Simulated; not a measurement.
# NbCrF6, PBE +U: a self-consistent calculation at fixed positions

Program: an electronic-structure code (development build), plane waves with its own PAW datasets. The cell is strained, with displaced atoms. It was generated, and needn't be a real material.

## Input

Lengths are in Å, energies in eV and positions fractional. Keys for the starting density, mixing and convergence are left out.

```yaml
crystal:
  lattice:
    - [0.017347, 5.581418, -0.010023]
    - [5.573843, 0.017347, 0.022704]
    - [2.778275, 2.807028, -4.274015]
  atoms:
    - { symbol: Nb, position: [0.012254, 0.001748, 0.998524] }
    - { symbol: Cr, position: [0.490507, 0.48594, 0.012568] }
    - { symbol: F, position: [0.249974, 0.233267, 0.003063] }
    - { symbol: F, position: [0.251799, 0.76227, 0.989881] }
    - { symbol: F, position: [0.762028, 0.756672, 0.999516] }
    - { symbol: F, position: [0.752589, 0.243228, 0.99942] }
    - { symbol: F, position: [0.206418, 0.198617, 0.575401] }
    - { symbol: F, position: [0.787803, 0.787393, 0.431753] }
kpoints:
  mp_grid: { grid: [4, 4, 4], shift: [0.5, 0.0, 0.5] }
magnetization:
  spin_polarized: true
scf:
  occupations: { method: fermi_dirac }
hamiltonian:
  pseudopotentials: { kind: paw }
  xc: pbe
  hubbard:
    projectors: all-electron-ortho-atomic
    sites: [{ species: Cr, l: d, u_eff: 6.81 }]
basis:
  ecutwfc: 420
```

## Result

- Free energy: -12782.6467 eV per cell, -1597.8308 eV per atom (its zero depends on the PAW datasets)
- Energy extrapolated to zero smearing: -12782.6074 eV per cell
- Valence electrons: 69
- k-points at the start of the run: 32
- Spin: collinear
- Total spin moment of the cell: about 3.0 μB

Electrons near each atom are the smooth valence density's integral over a sphere (radii in Å: Nb 1.40, Cr 1.40, F 0.96). The spheres may overlap, only waves up to 11 Å⁻¹ are summed, and the values aren't ionic charges. The spin moments are the program's own, from other spheres that don't overlap.

| Atom | Electrons | Spin moment, μB |
|---|---|---|
| Nb 1 | 12.75 | -0.38 |
| Cr 2 | 13.10 | 3.13 |
| F 3 | 6.83 | -0.03 |
| F 4 | 6.82 | -0.03 |
| F 5 | 6.78 | -0.03 |
| F 6 | 6.79 | -0.03 |
| F 7 | 6.80 | 0.01 |
| F 8 | 6.78 | 0.01 |

Eigenvalues of the Hubbard occupation matrices (spin up; spin down):

- Cr 2 3d: 0.15 0.98 0.98 0.99 0.99; 0.02 0.02 0.04 0.05 0.10

Long-wave Fourier components of the smooth valence density, as its integral over the cell times exp(-iG·r), in electrons:

| h k l | d, Å | Re | Im |
|---|---|---|---|
| 0 1 0 | 4.688 | 3.28 | -0.89 |
| 1 0 1 | 4.683 | 1.23 | -0.39 |
| 1 0 0 | 4.668 | 1.74 | -1.27 |
| 0 1 1 | 4.654 | 1.36 | -0.06 |
| 0 0 1 | 4.280 | 33.6 | -0.20 |
| 1 1 1 | 3.956 | 31.2 | 0.77 |
| 1 -1 0 | 3.932 | 31.1 | -2.07 |
| 1 1 0 | 2.910 | 6.22 | -0.07 |
| 1 -1 1 | 2.908 | 5.93 | -2.13 |
| 1 1 2 | 2.901 | 5.54 | -0.08 |
| 1 -1 -1 | 2.884 | 5.67 | -0.33 |
| 2 0 1 | 2.791 | 4.50 | 0.42 |
| 0 2 1 | 2.787 | 4.53 | 0.92 |
| 0 1 -1 | 2.548 | -7.48 | -1.97 |

This state isn't known to be the ground state.
